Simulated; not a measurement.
# TlPr3, PBE: a self-consistent calculation at fixed positions

Program: an electronic-structure code (development build), plane waves with its own PAW datasets. The cell matches entry 1538212 of the Crystallography Open Database, at 0.979 times its volume per atom.

## Input

Lengths are in Å, energies in eV and positions fractional. Keys for the starting density, mixing and convergence are left out.

```yaml
crystal:
  lattice:
    - [4.90034751, 0.0, 0.0]
    - [0.0, 4.90034751, 0.0]
    - [0.0, 0.0, 4.90034751]
  atoms:
    - { symbol: Tl, position: [0.0, 0.0, 0.0] }
    - { symbol: Pr, position: [0.0, 0.5, 0.5], spin: 2, spin_axis: [-0.29596, -0.216, 0.93046] }
    - { symbol: Pr, position: [0.5, 0.0, 0.5], spin: 2, spin_axis: [-0.53842, -0.31357, -0.78216] }
    - { symbol: Pr, position: [0.5, 0.5, 0.0], spin: 2, spin_axis: [-0.76499, 0.6273, 0.14591] }
kpoints:
  mp_grid: { grid: [4, 4, 4], shift: [0.5, 0.5, 0.5] }
magnetization:
  noncollinear: true
  spin_orbit: false
scf:
  occupations: { method: fermi_dirac }
hamiltonian:
  pseudopotentials: { kind: paw }
  xc: pbe
basis:
  ecutwfc: 420
```

## Result

- Free energy: -32248.7603 eV per cell, -8062.1901 eV per atom (its zero depends on the PAW datasets)
- Energy extrapolated to zero smearing: -32248.4701 eV per cell
- Valence electrons: 52
- k-points at the start of the run: 8
- Spin: spinor wavefunctions
- Total spin moment of the cell: about (-7.7, -0.3, 1.5) μB

Electrons near each atom are the smooth valence density's integral over a sphere (radii in Å: Tl 1.40, Pr 1.40). The spheres may overlap, only waves up to 11 Å⁻¹ are summed, and the values aren't ionic charges. The spin moments are the program's own, under a smooth weight round each atom that overlaps its neighbours', so an atom can show some of a neighbour's spin and they needn't add up to the total.

| Atom | Electrons | Spin moment (x, y, z), μB |
|---|---|---|
| Tl 1 | 11.42 | 0.02, 0.00, 0.00 |
| Pr 2 | 10.54 | -2.06, -0.08, 0.39 |
| Pr 3 | 10.54 | -2.06, -0.08, 0.39 |
| Pr 4 | 10.54 | -2.06, -0.08, 0.40 |

Long-wave Fourier components of the smooth valence density, as its integral over the cell times exp(-iG·r), in electrons:

| h k l | d, Å | Re | Im |
|---|---|---|---|
| 0 0 1 | 4.900 | 0.92 | 0.00 |
| 0 1 0 | 4.900 | 0.92 | 0.00 |
| 1 0 0 | 4.900 | 0.92 | 0.00 |
| 0 1 1 | 3.465 | 1.33 | 0.00 |
| 0 1 -1 | 3.465 | 1.33 | 0.00 |
| 1 0 1 | 3.465 | 1.33 | 0.00 |
| 1 0 -1 | 3.465 | 1.33 | 0.00 |
| 1 1 0 | 3.465 | 1.33 | 0.00 |
| 1 -1 0 | 3.465 | 1.33 | 0.00 |
| 1 1 1 | 2.829 | 21.8 | 0.00 |
| 1 1 -1 | 2.829 | 21.8 | 0.00 |
| 1 -1 1 | 2.829 | 21.8 | 0.00 |
| 1 -1 -1 | 2.829 | 21.8 | 0.00 |
| 0 0 2 | 2.450 | 17.4 | 0.00 |

A later search on this cell and these settings reached a state 7.0 meV per atom lower, so the state above isn't the ground state. An open f shell has many self-consistent states, and a run often ends in a higher one.
